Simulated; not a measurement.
# PtSnHfSc2F6, r2SCAN: a self-consistent calculation at fixed positions

Program: an electronic-structure code (development build), plane waves with its own PAW datasets. The cell is a stack of two films. It was generated, and needn't be a real material.

## Input

Lengths are in Å, energies in eV and positions fractional. Keys for the starting density, mixing and convergence are left out.

```yaml
crystal:
  lattice:
    - [4.897416, -0.003241, -0.001613]
    - [2.451627, -4.435151, -0.004797]
    - [-0.002995, 0.008228, 9.144241]
  atoms:
    - { symbol: Pt, position: [0.410634, 0.451987, 0.24288] }
    - { symbol: Sn, position: [0.750267, 0.771597, 0.087478] }
    - { symbol: Hf, position: [0.077868, 0.111015, 0.150088] }
    - { symbol: Sc, position: [0.416613, 0.268937, 0.718856] }
    - { symbol: Sc, position: [0.732034, 0.63256, 0.422977] }
    - { symbol: F, position: [0.282435, 0.125496, 0.927539] }
    - { symbol: F, position: [0.482828, 0.946413, 0.573513] }
    - { symbol: F, position: [0.828733, 0.082511, 0.805998] }
    - { symbol: F, position: [0.546278, 0.424622, 0.511601] }
    - { symbol: F, position: [0.359409, 0.592911, 0.869998] }
    - { symbol: F, position: [0.024528, 0.480696, 0.624551] }
kpoints:
  mp_grid: { grid: [4, 4, 2], shift: [0.5, 0.5, 0.0] }
magnetization:
  spin_polarized: false
scf:
  occupations: { method: fermi_dirac }
  lower_state_search: "off"
hamiltonian:
  pseudopotentials: { kind: paw }
  xc: r2scan
basis:
  ecutwfc: 500
```

## Result

- Free energy: -43458.6683 eV per cell, -3950.7880 eV per atom (its zero depends on the PAW datasets)
- Energy extrapolated to zero smearing: -43458.6594 eV per cell
- Valence electrons: 122
- k-points at the start of the run: 16
- Spin: not polarised

Electrons near each atom are the smooth valence density's integral over a sphere (radii in Å: Pt 1.40, Sn 1.40, Hf 1.40, Sc 1.40, F 0.96). The spheres may overlap, only waves up to 11 Å⁻¹ are summed, and the values aren't ionic charges.

| Atom | Electrons |
|---|---|
| Pt 1 | 16.84 |
| Sn 2 | 12.17 |
| Hf 3 | 23.64 |
| Sc 4 | 10.05 |
| Sc 5 | 9.75 |
| F 6 | 6.70 |
| F 7 | 6.78 |
| F 8 | 6.72 |
| F 9 | 6.77 |
| F 10 | 6.70 |
| F 11 | 6.78 |

Long-wave Fourier components of the smooth valence density, as its integral over the cell times exp(-iG·r), in electrons:

| h k l | d, Å | Re | Im |
|---|---|---|---|
| 0 0 1 | 9.144 | 10.9 | -15.4 |
| 0 0 2 | 4.572 | -10.5 | -24.2 |
| 0 1 0 | 4.434 | -3.84 | -14.9 |
| 1 1 0 | 4.289 | -1.17 | -5.36 |
| 1 0 0 | 4.285 | -9.57 | -8.24 |
| 0 1 -1 | 3.992 | 18.2 | -6.22 |
| 0 1 1 | 3.986 | 23.7 | -1.70 |
| 1 1 -1 | 3.885 | 21.5 | 4.40 |
| 1 1 1 | 3.881 | -9.45 | -14.3 |
| 1 0 1 | 3.880 | 15.4 | -18.8 |
| 1 0 -1 | 3.879 | 16.5 | -2.12 |
| 0 1 -2 | 3.186 | 10.4 | 30.3 |
| 0 1 2 | 3.180 | -5.29 | 4.61 |
| 1 1 -2 | 3.131 | -7.33 | -27.4 |

This state isn't known to be the ground state.
